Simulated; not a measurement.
# Ge2Cu2Se4Cd, PBE +U: a self-consistent calculation at fixed positions

Program: an electronic-structure code (development build), plane waves with its own PAW datasets. The cell is a crystal's, with a point defect. It was generated, and needn't be a real material.

## Input

Lengths are in Å, energies in eV and positions fractional. Keys for the starting density, mixing and convergence are left out.

```yaml
crystal:
  lattice:
    - [-0.01302, 6.068632, 0.022976]
    - [5.926317, -0.01302, -0.021837]
    - [2.977644, 3.005715, -5.795459]
  atoms:
    - { symbol: Ge, position: [0.519927, 0.536866, 0.990231] }
    - { symbol: Cu, position: [0.257536, 0.748826, 0.495153] }
    - { symbol: Cu, position: [0.754026, 0.254572, 0.509486] }
    - { symbol: Se, position: [0.424142, 0.427734, 0.699849] }
    - { symbol: Se, position: [0.58091, 0.131256, 0.274002] }
    - { symbol: Se, position: [0.855192, 0.901222, 0.709047] }
    - { symbol: Se, position: [0.131144, 0.569665, 0.286987] }
    - { symbol: Cd, position: [0.987331, 0.03918, 0.016229] }
    - { symbol: Ge, position: [0.044957, 0.477202, 0.020325] }
kpoints:
  mp_grid: { grid: [4, 4, 3], shift: [0.5, 0.0, 0.5] }
magnetization:
  spin_polarized: true
scf:
  occupations: { method: fermi_dirac, width: 0.0293 }
hamiltonian:
  pseudopotentials: { kind: paw }
  xc: pbe
  hubbard:
    projectors: all-electron-ortho-atomic
    sites:
      - { species: Cu, l: d, u_eff: 6.73 }
      - { species: Se, l: p, u_eff: 0.0 }
    v: [{ species: [Cu, Se], l: [d, p], v: 0.88, r_cut: 2.697 }]
basis:
  ecutwfc: 420
```

## Result

- Free energy: -51969.1953 eV per cell, -5774.3550 eV per atom (its zero depends on the PAW datasets)
- Energy extrapolated to zero smearing: -51969.1903 eV per cell
- Valence electrons: 150
- k-points at the start of the run: 24
- Spin: collinear, with every site's spin moment under 0.01 μB

Electrons near each atom are the smooth valence density's integral over a sphere (radii in Å: Ge 1.40, Cu 1.40, Se 1.40, Cd 1.40). The spheres may overlap, only waves up to 11 Å⁻¹ are summed, and the values aren't ionic charges.

| Atom | Electrons |
|---|---|
| Ge 1 | 12.91 |
| Cu 2 | 18.55 |
| Cu 3 | 18.74 |
| Se 4 | 15.06 |
| Se 5 | 15.06 |
| Se 6 | 15.11 |
| Se 7 | 15.14 |
| Cd 8 | 18.66 |
| Ge 9 | 12.85 |

Long-wave Fourier components of the smooth valence density, as its integral over the cell times exp(-iG·r), in electrons:

| h k l | d, Å | Re | Im |
|---|---|---|---|
| 0 0 1 | 5.796 | -6.41 | -2.69 |
| 1 0 0 | 5.393 | 9.96 | 0.73 |
| 1 0 1 | 5.360 | 8.64 | -4.52 |
| 0 1 1 | 5.292 | -9.49 | -2.12 |
| 0 1 0 | 5.261 | -11.8 | -5.49 |
| 1 -1 0 | 4.249 | -15.7 | 16.7 |
| 1 1 1 | 4.231 | -16.6 | 0.93 |
| 1 -1 -1 | 3.444 | 44.9 | -36.1 |
| 1 1 0 | 3.417 | 45.6 | 37.8 |
| 1 1 2 | 3.417 | 47.2 | -51.6 |
| 1 -1 1 | 3.410 | 41.1 | 51.3 |
| 1 0 -1 | 3.271 | 23.2 | 3.80 |
| 1 0 2 | 3.248 | 23.1 | -5.40 |
| 0 1 2 | 3.248 | -7.81 | -2.76 |

This state isn't known to be the ground state.
